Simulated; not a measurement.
# Sc12Sb4Fe2, PBE: a self-consistent calculation at fixed positions

Program: an electronic-structure code (development build), plane waves with its own PAW datasets. The cell is a slab in vacuum. It was generated, and needn't be a real material.

## Input

Lengths are in Å, energies in eV and positions fractional. Keys for the starting density, mixing and convergence are left out.

```yaml
crystal:
  lattice:
    - [7.4802, 0.0, 0.0]
    - [3.936275, -6.535666, 0.0]
    - [0.0, 0.0, 17.045292]
  atoms:
    - { symbol: Sc, position: [0.763984, 0.227075, 0.177374] }
    - { symbol: Sc, position: [0.786474, 0.174043, 0.410823] }
    - { symbol: Sc, position: [0.019174, 0.737617, 0.172713] }
    - { symbol: Sc, position: [0.999115, 0.759916, 0.408569] }
    - { symbol: Sc, position: [0.239112, 0.004875, 0.171388] }
    - { symbol: Sc, position: [0.270318, 0.979124, 0.412158] }
    - { symbol: Sb, position: [0.35773, 0.32061, 0.174956] }
    - { symbol: Sb, position: [0.358555, 0.326799, 0.403565] }
    - { symbol: Sb, position: [0.701006, 0.650082, 0.176592] }
    - { symbol: Sb, position: [0.691366, 0.663618, 0.403448] }
    - { symbol: Sc, position: [0.39468, 0.596129, 0.054471] }
    - { symbol: Sc, position: [0.418686, 0.574713, 0.290206] }
    - { symbol: Sc, position: [0.000788, 0.367259, 0.0564] }
    - { symbol: Sc, position: [0.004561, 0.388756, 0.281333] }
    - { symbol: Sc, position: [0.604133, 0.012118, 0.048575] }
    - { symbol: Sc, position: [0.619286, 0.005031, 0.289727] }
    - { symbol: Fe, position: [0.015302, 0.999563, 0.059837] }
    - { symbol: Fe, position: [0.988094, 0.985448, 0.297104] }
kpoints:
  mp_grid: { grid: [3, 3, 1], shift: [0.0, 0.5, 0.0] }
magnetization:
  spin_polarized: false
scf:
  occupations: { method: fermi_dirac }
  lower_state_search: "off"
hamiltonian:
  pseudopotentials: { kind: paw }
  xc: pbe
basis:
  ecutwfc: 420
```

## Result

- Free energy: -60529.4917 eV per cell, -3362.7495 eV per atom (its zero depends on the PAW datasets)
- Energy extrapolated to zero smearing: -60529.1039 eV per cell
- Valence electrons: 224
- k-points at the start of the run: 5
- Spin: not polarised

Electrons near each atom are the smooth valence density's integral over a sphere (radii in Å: Sc 1.40, Sb 1.40, Fe 1.40). The spheres may overlap, only waves up to 11 Å⁻¹ are summed, and the values aren't ionic charges.

| Atom | Electrons |
|---|---|
| Sc 1 | 9.70 |
| Sc 2 | 9.66 |
| Sc 3 | 9.62 |
| Sc 4 | 9.64 |
| Sc 5 | 9.60 |
| Sc 6 | 9.43 |
| Sb 7 | 13.40 |
| Sb 8 | 13.29 |
| Sb 9 | 13.33 |
| Sb 10 | 13.26 |
| Sc 11 | 9.32 |
| Sc 12 | 9.46 |
| Sc 13 | 9.38 |
| Sc 14 | 9.50 |
| Sc 15 | 9.29 |
| Sc 16 | 9.59 |
| Fe 17 | 15.45 |
| Fe 18 | 15.76 |

Long-wave Fourier components of the smooth valence density, as its integral over the cell times exp(-iG·r), in electrons:

| h k l | d, Å | Re | Im |
|---|---|---|---|
| 0 0 1 | 17.045 | 9.70 | -152 |
| 0 0 2 | 8.523 | -16.3 | -0.86 |
| 1 1 0 | 6.576 | 14.1 | 8.03 |
| 0 1 0 | 6.536 | 17.0 | -2.67 |
| 1 0 0 | 6.408 | 14.6 | 4.24 |
| 1 1 1 | 6.135 | 14.2 | -13.5 |
| 1 1 -1 | 6.135 | 1.15 | 3.39 |
| 0 1 1 | 6.103 | 1.87 | -13.2 |
| 0 1 -1 | 6.103 | 5.67 | 4.35 |
| 1 0 1 | 5.998 | 11.9 | -13.3 |
| 1 0 -1 | 5.998 | 3.49 | 6.14 |
| 0 0 3 | 5.682 | 6.98 | -50.0 |
| 1 1 2 | 5.206 | -5.01 | -5.22 |
| 1 1 -2 | 5.206 | 7.17 | -1.15 |

This state isn't known to be the ground state.
